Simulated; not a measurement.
# SnCsBr3, a composed functional: a self-consistent calculation at fixed positions

Program: an electronic-structure code (development build), plane waves with its own PAW datasets. The cell is a known structure type with other elements put in, at an estimated volume. It was generated, and needn't be a real material.

## Input

Lengths are in Å, energies in eV and positions fractional. Keys for the starting density, mixing and convergence are left out.

```yaml
crystal:
  lattice:
    - [5.715332, 0.0, 0.0]
    - [0.0, 5.715332, 0.0]
    - [0.0, 0.0, 5.715332]
  atoms:
    - { symbol: Sn, position: [0.5, 0.5, 0.5] }
    - { symbol: Cs, position: [0.0, 0.0, 0.0] }
    - { symbol: Br, position: [0.5, 0.5, 0.0] }
    - { symbol: Br, position: [0.0, 0.5, 0.5] }
    - { symbol: Br, position: [0.5, 0.0, 0.5] }
kpoints:
  mp_grid: { grid: [3, 3, 3], shift: [0.5, 0.5, 0.5] }
magnetization:
  spin_polarized: false
scf:
  occupations: { method: methfessel_paxton, width: 0.2214 }
  lower_state_search: "off"
hamiltonian:
  pseudopotentials: { kind: paw }
  xc: { exchange: r2scan, correlation: pbe }
basis:
  ecutwfc: 500
```

## Result

- Free energy: -20107.6066 eV per cell, -4021.5213 eV per atom (its zero depends on the PAW datasets)
- Energy extrapolated to zero smearing: -20107.6070 eV per cell
- Valence electrons: 44
- k-points at the start of the run: 4
- Spin: not polarised

Electrons near each atom are the smooth valence density's integral over a sphere (radii in Å: Sn 1.40, Cs 1.40, Br 1.40). The spheres may overlap, only waves up to 11 Å⁻¹ are summed, and the values aren't ionic charges.

| Atom | Electrons |
|---|---|
| Sn 1 | 11.99 |
| Cs 2 | 6.68 |
| Br 3 | 6.15 |
| Br 4 | 6.15 |
| Br 5 | 6.15 |

Long-wave Fourier components of the smooth valence density, as its integral over the cell times exp(-iG·r), in electrons:

| h k l | d, Å | Re | Im |
|---|---|---|---|
| 0 0 1 | 5.715 | -10.8 | 0.00 |
| 0 1 0 | 5.715 | -10.8 | 0.00 |
| 1 0 0 | 5.715 | -10.8 | 0.00 |
| 0 1 1 | 4.041 | 10.2 | 0.00 |
| 0 1 -1 | 4.041 | 10.2 | 0.00 |
| 1 0 1 | 4.041 | 10.2 | 0.00 |
| 1 0 -1 | 4.041 | 10.2 | 0.00 |
| 1 1 0 | 4.041 | 10.2 | 0.00 |
| 1 -1 0 | 4.041 | 10.2 | 0.00 |
| 1 1 1 | 3.300 | 5.05 | 0.00 |
| 1 1 -1 | 3.300 | 5.05 | 0.00 |
| 1 -1 1 | 3.300 | 5.05 | 0.00 |
| 1 -1 -1 | 3.300 | 5.05 | 0.00 |
| 0 0 2 | 2.858 | 18.3 | 0.00 |

This state isn't known to be the ground state.
